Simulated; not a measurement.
# Tl2HgSnIn4, PBE: a self-consistent calculation at fixed positions

Program: an electronic-structure code (development build), plane waves with its own PAW datasets. The cell is a known structure type with other elements put in, at an estimated volume. It was generated, and needn't be a real material.

## Input

Lengths are in Å, energies in eV and positions fractional. Keys for the starting density, mixing and convergence are left out.

```yaml
crystal:
  lattice:
    - [-3.96629, 3.96629, 3.380581]
    - [3.96629, -3.96629, 3.380581]
    - [3.96629, 3.96629, -3.380581]
  atoms:
    - { symbol: Tl, position: [0.5, 0.0, 0.5] }
    - { symbol: Tl, position: [0.0, 0.5, 0.5] }
    - { symbol: Hg, position: [0.5, 0.5, 0.0] }
    - { symbol: Sn, position: [0.0, 0.0, 0.0] }
    - { symbol: In, position: [0.42321, 0.42321, 0.36514] }
    - { symbol: In, position: [0.57679, 0.94193, 0.0] }
    - { symbol: In, position: [0.05807, 0.05807, 0.63486] }
    - { symbol: In, position: [0.94193, 0.57679, 0.0] }
kpoints:
  mp_grid: { grid: [4, 4, 3], shift: [0.0, 0.0, 0.5] }
magnetization:
  spin_polarized: false
scf:
  occupations: { method: fermi_dirac }
  lower_state_search: "off"
hamiltonian:
  pseudopotentials: { kind: paw }
  xc: pbe
basis:
  ecutwfc: 420
```

## Result

- Free energy: -65114.4813 eV per cell, -8139.3102 eV per atom (its zero depends on the PAW datasets)
- Energy extrapolated to zero smearing: -65114.4186 eV per cell
- Valence electrons: 112
- k-points at the start of the run: 17
- Spin: not polarised

Electrons near each atom are the smooth valence density's integral over a sphere (radii in Å: Tl 1.40, Hg 1.40, Sn 1.40, In 1.40). The spheres may overlap, only waves up to 11 Å⁻¹ are summed, and the values aren't ionic charges.

| Atom | Electrons |
|---|---|
| Tl 1 | 11.26 |
| Tl 2 | 11.26 |
| Hg 3 | 18.77 |
| Sn 4 | 12.55 |
| In 5 | 11.50 |
| In 6 | 11.50 |
| In 7 | 11.50 |
| In 8 | 11.50 |

Long-wave Fourier components of the smooth valence density, as its integral over the cell times exp(-iG·r), in electrons:

| h k l | d, Å | Re | Im |
|---|---|---|---|
| 0 0 1 | 5.609 | 15.1 | 0.00 |
| 1 -1 0 | 5.609 | 15.1 | 0.00 |
| 1 0 0 | 5.146 | -4.46 | 0.00 |
| 1 0 -1 | 5.146 | -4.45 | 0.00 |
| 0 1 0 | 5.146 | -4.46 | 0.00 |
| 0 1 -1 | 5.146 | -4.45 | 0.00 |
| 1 -1 1 | 3.966 | 18.2 | 0.00 |
| 1 -1 -1 | 3.966 | 18.2 | 0.00 |
| 1 1 -1 | 3.381 | 5.30 | -0.01 |
| 0 1 1 | 3.141 | -4.96 | 21.4 |
| 0 1 -2 | 3.141 | -4.97 | 21.3 |
| 1 0 1 | 3.141 | -4.96 | 21.4 |
| 1 0 -2 | 3.141 | -4.97 | 21.3 |
| 1 -2 0 | 3.141 | -4.97 | 21.4 |

This state isn't known to be the ground state.
